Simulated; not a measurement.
# Sc4Sn8, a composed functional: a self-consistent calculation at fixed positions

Program: an electronic-structure code (development build), plane waves with its own PAW datasets. The cell is strained, with displaced atoms. It was generated, and needn't be a real material.

## Input

Lengths are in Å, energies in eV and positions fractional. Keys for the starting density, mixing and convergence are left out.

```yaml
crystal:
  lattice:
    - [-0.016872, 4.134256, 0.054531]
    - [4.302316, -0.016872, 0.045886]
    - [1.97449, 1.858765, -15.217501]
  atoms:
    - { symbol: Sc, position: [0.467663, 0.206636, 0.592271] }
    - { symbol: Sc, position: [0.247348, 0.477379, 0.09454] }
    - { symbol: Sc, position: [0.572176, 0.78902, 0.401042] }
    - { symbol: Sc, position: [0.799862, 0.506903, 0.903221] }
    - { symbol: Sn, position: [0.263272, 0.039062, 0.9424] }
    - { symbol: Sn, position: [0.01761, 0.266948, 0.442189] }
    - { symbol: Sn, position: [0.72759, 0.937575, 0.065901] }
    - { symbol: Sn, position: [0.961271, 0.698696, 0.56611] }
    - { symbol: Sn, position: [0.62113, 0.382516, 0.251751] }
    - { symbol: Sn, position: [0.391583, 0.620416, 0.759341] }
    - { symbol: Sn, position: [0.857256, 0.124446, 0.742222] }
    - { symbol: Sn, position: [0.117256, 0.887736, 0.244019] }
kpoints:
  mp_grid: { grid: [5, 4, 2], shift: [0.0, 0.5, 0.5] }
magnetization:
  spin_polarized: false
scf:
  occupations: { method: gaussian, width: 0.0544 }
  lower_state_search: "off"
hamiltonian:
  pseudopotentials: { kind: paw }
  xc: { exchange: r2scan, correlation: pbe }
basis:
  ecutwfc: 500
```

## Result

- Free energy: -56872.7830 eV per cell, -4739.3986 eV per atom (its zero depends on the PAW datasets)
- Energy extrapolated to zero smearing: -56872.7773 eV per cell
- Valence electrons: 156
- k-points at the start of the run: 20
- Spin: not polarised

Electrons near each atom are the smooth valence density's integral over a sphere (radii in Å: Sc 1.40, Sn 1.40). The spheres may overlap, only waves up to 11 Å⁻¹ are summed, and the values aren't ionic charges.

| Atom | Electrons |
|---|---|
| Sc 1 | 9.52 |
| Sc 2 | 9.54 |
| Sc 3 | 9.47 |
| Sc 4 | 9.50 |
| Sn 5 | 12.43 |
| Sn 6 | 12.41 |
| Sn 7 | 12.43 |
| Sn 8 | 12.39 |
| Sn 9 | 12.32 |
| Sn 10 | 12.32 |
| Sn 11 | 12.31 |
| Sn 12 | 12.30 |

Long-wave Fourier components of the smooth valence density, as the integral over the cell of the density times exp(-iG·r), in electrons:

| h k l | d, Å | Re | Im |
|---|---|---|---|
| 0 0 1 | 15.261 | 0.51 | -0.28 |
| 0 0 2 | 7.630 | -0.16 | -1.89 |
| 0 0 3 | 5.087 | -1.16 | 0.38 |
| 0 1 0 | 4.272 | 3.40 | -0.25 |
| 0 1 1 | 4.247 | 7.99 | 0.82 |
| 1 0 0 | 4.110 | 4.07 | 4.46 |
| 1 0 1 | 4.081 | -7.61 | -4.26 |
| 0 1 -1 | 3.993 | 2.50 | 4.08 |
| 0 1 2 | 3.931 | 8.46 | -1.96 |
| 1 0 -1 | 3.865 | -5.75 | -4.46 |
| 0 0 4 | 3.815 | 16.8 | -0.70 |
| 1 0 2 | 3.794 | 7.82 | -1.31 |
| 0 1 -2 | 3.553 | 4.07 | 0.55 |
| 0 1 3 | 3.481 | 14.4 | -1.89 |

This state isn't known to be the ground state.
